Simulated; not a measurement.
# Cs2Br5ClCd2, a composed functional: a self-consistent calculation at fixed positions

Program: an electronic-structure code (development build), plane waves with its own PAW datasets. The cell is a crystal's, with a point defect. It was generated, and needn't be a real material.

## Input

Lengths are in Å, energies in eV and positions fractional. Keys for the starting density, mixing and convergence are left out.

```yaml
crystal:
  lattice:
    - [8.075054, 0.018526, 0.113946]
    - [-4.021483, 6.826269, 0.105494]
    - [0.097494, 0.160515, 6.84846]
  atoms:
    - { symbol: Cs, position: [0.660828, 0.334735, 0.257737] }
    - { symbol: Cs, position: [0.326044, 0.653087, 0.736472] }
    - { symbol: Br, position: [0.178273, 0.844701, 0.216547] }
    - { symbol: Br, position: [0.332409, 0.173073, 0.752218] }
    - { symbol: Br, position: [0.184354, 0.345729, 0.243786] }
    - { symbol: Br, position: [0.850798, 0.198051, 0.72214] }
    - { symbol: Br, position: [0.669108, 0.83243, 0.23583] }
    - { symbol: Cl, position: [0.833055, 0.656517, 0.741638] }
    - { symbol: Cd, position: [0.964467, 0.975992, 0.997834] }
    - { symbol: Cd, position: [0.005679, 0.004156, 0.502558] }
kpoints:
  mp_grid: { grid: [3, 3, 3], shift: [0.0, 0.0, 0.0] }
magnetization:
  spin_polarized: false
scf:
  occupations: { method: fermi_dirac }
  lower_state_search: "off"
hamiltonian:
  pseudopotentials: { kind: paw }
  xc: { exchange: { rpw86: 0.61, pbe: 0.39 }, correlation: pbesol }
basis:
  ecutwfc: 420
```

## Result

- Free energy: -43173.7833 eV per cell, -4317.3783 eV per atom (its zero depends on the PAW datasets)
- Energy extrapolated to zero smearing: -43173.7833 eV per cell
- Valence electrons: 100
- k-points at the start of the run: 14
- Spin: not polarised

Electrons near each atom are the smooth valence density's integral over a sphere (radii in Å: Cs 1.40, Br 1.40, Cl 1.28, Cd 1.40). The spheres may overlap, only waves up to 11 Å⁻¹ are summed, and the values aren't ionic charges.

| Atom | Electrons |
|---|---|
| Cs 1 | 6.65 |
| Cs 2 | 6.65 |
| Br 3 | 6.02 |
| Br 4 | 6.01 |
| Br 5 | 6.02 |
| Br 6 | 6.02 |
| Br 7 | 6.06 |
| Cl 8 | 6.13 |
| Cd 9 | 18.52 |
| Cd 10 | 18.46 |

Long-wave Fourier components of the smooth valence density, as its integral over the cell times exp(-iG·r), in electrons:

| h k l | d, Å | Re | Im |
|---|---|---|---|
| 1 0 0 | 6.961 | 34.9 | 2.38 |
| 1 -1 0 | 6.939 | 35.7 | 0.39 |
| 0 0 1 | 6.841 | -0.20 | 0.83 |
| 0 1 0 | 6.830 | 32.7 | 1.33 |
| 1 0 1 | 5.001 | 0.21 | 5.05 |
| 0 1 1 | 4.951 | 0.36 | 3.15 |
| 1 -1 1 | 4.872 | -0.02 | 0.28 |
| 1 -1 -1 | 4.871 | 1.09 | 0.32 |
| 1 0 -1 | 4.765 | -0.98 | 0.46 |
| 0 1 -1 | 4.723 | 1.33 | 5.70 |
| 2 -1 0 | 4.036 | 31.7 | 3.73 |
| 1 1 0 | 3.972 | 29.8 | 4.27 |
| 1 -2 0 | 3.960 | 31.1 | -2.10 |
| 1 1 1 | 3.520 | -0.64 | 5.96 |

This state isn't known to be the ground state.
